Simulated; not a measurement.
# Ga4Sn4TaPbTb, a composed functional: a self-consistent calculation at fixed positions

Program: an electronic-structure code (development build), plane waves with its own PAW datasets. The cell is a stack of two films. It was generated, and needn't be a real material.

## Input

Lengths are in Å, energies in eV and positions fractional. Keys for the starting density, mixing and convergence are left out.

```yaml
crystal:
  lattice:
    - [5.071763, -0.007812, -0.041406]
    - [2.529116, 4.235233, 0.006157]
    - [-0.112121, 0.083983, 13.221503]
  atoms:
    - { symbol: Ga, position: [0.0018, 0.34146, 0.039383] }
    - { symbol: Ga, position: [0.360936, 0.717213, 0.369541] }
    - { symbol: Ga, position: [0.383489, 0.688941, 0.124708] }
    - { symbol: Ga, position: [0.717821, 0.007976, 0.450828] }
    - { symbol: Sn, position: [0.695886, 0.031676, 0.20401] }
    - { symbol: Sn, position: [0.068269, 0.304106, 0.524728] }
    - { symbol: Sn, position: [0.043407, 0.346979, 0.292499] }
    - { symbol: Sn, position: [0.376556, 0.68256, 0.608051] }
    - { symbol: Ta, position: [0.329771, 0.264545, 0.811705] }
    - { symbol: Pb, position: [0.015539, 0.886582, 0.745802] }
    - { symbol: Tb, position: [0.708794, 0.57788, 0.884638] }
kpoints:
  mp_grid: { grid: [4, 4, 2], shift: [0.0, 0.5, 0.5] }
magnetization:
  spin_polarized: true
scf:
  occupations: { method: gaussian, width: 0.211 }
hamiltonian:
  pseudopotentials: { kind: paw }
  xc: { exchange: { pbe: 0.19, b88: 0.81 }, correlation: vwn5 }
basis:
  ecutwfc: 420
```

## Result

- Free energy: -71818.7936 eV per cell, -6528.9812 eV per atom (its zero depends on the PAW datasets)
- Energy extrapolated to zero smearing: -71818.6601 eV per cell
- Valence electrons: 154
- k-points at the start of the run: 16
- Spin: collinear
- Total spin moment of the cell: about 5.4 μB

Electrons near each atom are the smooth valence density's integral over a sphere (radii in Å: Ga 1.40, Sn 1.40, Ta 1.40, Pb 1.40, Tb 1.40). The spheres may overlap, only waves up to 11 Å⁻¹ are summed, and the values aren't ionic charges. The spin moments are the program's own, from other spheres that don't overlap.

| Atom | Electrons | Spin moment, μB |
|---|---|---|
| Ga 1 | 11.95 | 0.00 |
| Ga 2 | 11.86 | 0.00 |
| Ga 3 | 11.79 | 0.00 |
| Ga 4 | 11.83 | 0.00 |
| Sn 5 | 12.22 | 0.00 |
| Sn 6 | 12.29 | 0.00 |
| Sn 7 | 12.26 | 0.00 |
| Sn 8 | 12.45 | 0.00 |
| Ta 9 | 11.11 | -0.33 |
| Pb 10 | 12.38 | 0.00 |
| Tb 11 | 17.02 | 5.69 |

Long-wave Fourier components of the smooth valence density, as its integral over the cell times exp(-iG·r), in electrons:

| h k l | d, Å | Re | Im |
|---|---|---|---|
| 0 0 1 | 13.219 | -4.91 | -3.40 |
| 0 0 2 | 6.610 | -5.14 | 8.82 |
| 0 0 3 | 4.407 | -18.9 | -3.63 |
| 1 0 0 | 4.358 | 4.45 | -4.63 |
| 1 1 0 | 4.346 | 1.77 | -18.9 |
| 0 1 0 | 4.239 | -10.8 | 4.16 |
| 1 0 -1 | 4.165 | -3.40 | 8.54 |
| 1 1 -1 | 4.138 | -7.85 | -13.5 |
| 1 1 1 | 4.119 | -7.96 | -10.7 |
| 1 0 1 | 4.113 | 2.73 | 13.7 |
| 0 1 1 | 4.051 | -20.5 | -8.96 |
| 0 1 -1 | 4.022 | -10.7 | 3.30 |
| 1 0 -2 | 3.673 | 16.6 | 6.30 |
| 1 1 -2 | 3.644 | -9.92 | -2.67 |

This state isn't known to be the ground state. An open f shell has many self-consistent states, and a run often ends in a higher one.
